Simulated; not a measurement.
# Bi4S4Br4, PBE: a self-consistent calculation at fixed positions

Program: an electronic-structure code (development build), plane waves with its own PAW datasets. The cell is strained, with displaced atoms. It was generated, and needn't be a real material.

## Input

Lengths are in Å, energies in eV and positions fractional. Keys for the starting density, mixing and convergence are left out.

```yaml
crystal:
  lattice:
    - [7.785455, -0.18202, 0.246133]
    - [-0.220149, 10.071939, 0.429868]
    - [0.123067, 0.177708, 3.933784]
  atoms:
    - { symbol: Bi, position: [0.145492, 0.149084, 0.264312] }
    - { symbol: Bi, position: [0.871954, 0.864418, 0.755432] }
    - { symbol: Bi, position: [0.640001, 0.358744, 0.245134] }
    - { symbol: Bi, position: [0.352283, 0.649264, 0.767747] }
    - { symbol: S, position: [0.802608, 0.047555, 0.251408] }
    - { symbol: S, position: [0.167096, 0.958217, 0.776292] }
    - { symbol: S, position: [0.3164, 0.464169, 0.255636] }
    - { symbol: S, position: [0.70018, 0.541108, 0.75041] }
    - { symbol: Br, position: [0.471922, 0.817545, 0.279744] }
    - { symbol: Br, position: [0.517719, 0.157427, 0.768913] }
    - { symbol: Br, position: [0.972691, 0.678816, 0.271743] }
    - { symbol: Br, position: [0.038291, 0.31587, 0.748316] }
kpoints:
  mp_grid: { grid: [3, 2, 5], shift: [0.0, 0.5, 0.5] }
magnetization:
  spin_polarized: false
scf:
  occupations: { method: fermi_dirac }
  lower_state_search: "off"
hamiltonian:
  pseudopotentials: { kind: paw }
  xc: pbe
basis:
  ecutwfc: 420
```

## Result

- Free energy: -64330.4557 eV per cell, -5360.8713 eV per atom (its zero depends on the PAW datasets)
- Energy extrapolated to zero smearing: -64330.4548 eV per cell
- Valence electrons: 112
- k-points at the start of the run: 15
- Spin: not polarised

Electrons near each atom are the smooth valence density's integral over a sphere (radii in Å: Bi 1.40, S 1.32, Br 1.40). The spheres may overlap, only waves up to 11 Å⁻¹ are summed, and the values aren't ionic charges.

| Atom | Electrons |
|---|---|
| Bi 1 | 12.67 |
| Bi 2 | 12.76 |
| Bi 3 | 12.65 |
| Bi 4 | 12.70 |
| S 5 | 5.23 |
| S 6 | 5.37 |
| S 7 | 5.29 |
| S 8 | 5.25 |
| Br 9 | 6.17 |
| Br 10 | 6.07 |
| Br 11 | 6.10 |
| Br 12 | 6.14 |

Long-wave Fourier components of the smooth valence density, as its integral over the cell times exp(-iG·r), in electrons:

| h k l | d, Å | Re | Im |
|---|---|---|---|
| 0 1 0 | 10.033 | 1.11 | 0.07 |
| 1 0 0 | 7.767 | 1.33 | -1.51 |
| 1 -1 0 | 6.294 | 16.7 | -0.23 |
| 1 1 0 | 6.000 | 17.2 | 0.58 |
| 0 2 0 | 5.016 | -7.00 | -0.95 |
| 1 -2 0 | 4.312 | 20.9 | 1.82 |
| 1 2 0 | 4.122 | -21.2 | 4.22 |
| 0 0 1 | 3.916 | 0.43 | 0.03 |
| 2 0 0 | 3.884 | -2.31 | -0.23 |
| 0 1 1 | 3.765 | -19.7 | 2.00 |
| 2 -1 0 | 3.683 | 33.4 | -1.16 |
| 1 0 1 | 3.593 | -0.30 | 1.98 |
| 2 1 0 | 3.563 | -28.0 | 1.42 |
| 0 1 -1 | 3.542 | 18.5 | -1.39 |

This state isn't known to be the ground state.
